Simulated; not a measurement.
# SnSb2As2S6, r2SCAN: a self-consistent calculation at fixed positions

Program: an electronic-structure code (development build), plane waves with its own PAW datasets. The cell is a known structure type with other elements put in, at an estimated volume. It was generated, and needn't be a real material.

## Input

Lengths are in Å, energies in eV and positions fractional. Keys for the starting density, mixing and convergence are left out.

```yaml
crystal:
  lattice:
    - [6.738991, 0.0, 0.0]
    - [-3.369496, 5.836138, 0.0]
    - [0.0, 0.0, 7.227265]
  atoms:
    - { symbol: Sn, position: [0.0, 0.0, 0.0] }
    - { symbol: Sb, position: [0.33333, 0.66667, 0.3823] }
    - { symbol: Sb, position: [0.66667, 0.33333, 0.6177] }
    - { symbol: As, position: [0.33333, 0.66667, 0.9266] }
    - { symbol: As, position: [0.66667, 0.33333, 0.0734] }
    - { symbol: S, position: [0.2051, 0.3346, 0.7684] }
    - { symbol: S, position: [0.6654, 0.8705, 0.7684] }
    - { symbol: S, position: [0.1295, 0.7949, 0.7684] }
    - { symbol: S, position: [0.7949, 0.6654, 0.2316] }
    - { symbol: S, position: [0.3346, 0.1295, 0.2316] }
    - { symbol: S, position: [0.8705, 0.2051, 0.2316] }
kpoints:
  mp_grid: { grid: [3, 3, 3], shift: [0.0, 0.0, 0.5] }
magnetization:
  spin_polarized: false
scf:
  occupations: { method: fermi_dirac, width: 0.1484 }
  lower_state_search: "off"
hamiltonian:
  pseudopotentials: { kind: paw }
  xc: r2scan
basis:
  ecutwfc: 500
```

## Result

- Free energy: -34199.1610 eV per cell, -3109.0146 eV per atom (its zero depends on the PAW datasets)
- Energy extrapolated to zero smearing: -34198.8614 eV per cell
- Valence electrons: 110
- k-points at the start of the run: 8
- Spin: not polarised

Electrons near each atom are the smooth valence density's integral over a sphere (radii in Å: Sn 1.40, Sb 1.40, As 1.40, S 1.32). The spheres may overlap, only waves up to 11 Å⁻¹ are summed, and the values aren't ionic charges.

| Atom | Electrons |
|---|---|
| Sn 1 | 12.24 |
| Sb 2 | 12.69 |
| Sb 3 | 12.69 |
| As 4 | 14.14 |
| As 5 | 14.14 |
| S 6 | 5.29 |
| S 7 | 5.29 |
| S 8 | 5.29 |
| S 9 | 5.29 |
| S 10 | 5.29 |
| S 11 | 5.29 |

Long-wave Fourier components of the smooth valence density, as its integral over the cell times exp(-iG·r), in electrons:

| h k l | d, Å | Re | Im |
|---|---|---|---|
| 0 0 1 | 7.227 | 20.8 | 0.00 |
| 1 0 0 | 5.836 | -9.62 | 0.00 |
| 1 -1 0 | 5.836 | -9.62 | 0.00 |
| 0 1 0 | 5.836 | -9.62 | 0.00 |
| 0 1 1 | 4.541 | 5.68 | 0.00 |
| 0 1 -1 | 4.541 | 11.4 | 0.00 |
| 1 0 1 | 4.541 | 11.4 | 0.00 |
| 1 0 -1 | 4.541 | 5.68 | 0.00 |
| 1 -1 1 | 4.541 | 5.68 | 0.00 |
| 1 -1 -1 | 4.541 | 11.4 | 0.00 |
| 0 0 2 | 3.614 | 4.68 | 0.00 |
| 2 -1 0 | 3.369 | 42.5 | 0.00 |
| 1 1 0 | 3.369 | 42.5 | 0.00 |
| 1 -2 0 | 3.369 | 42.5 | 0.00 |

This state isn't known to be the ground state.
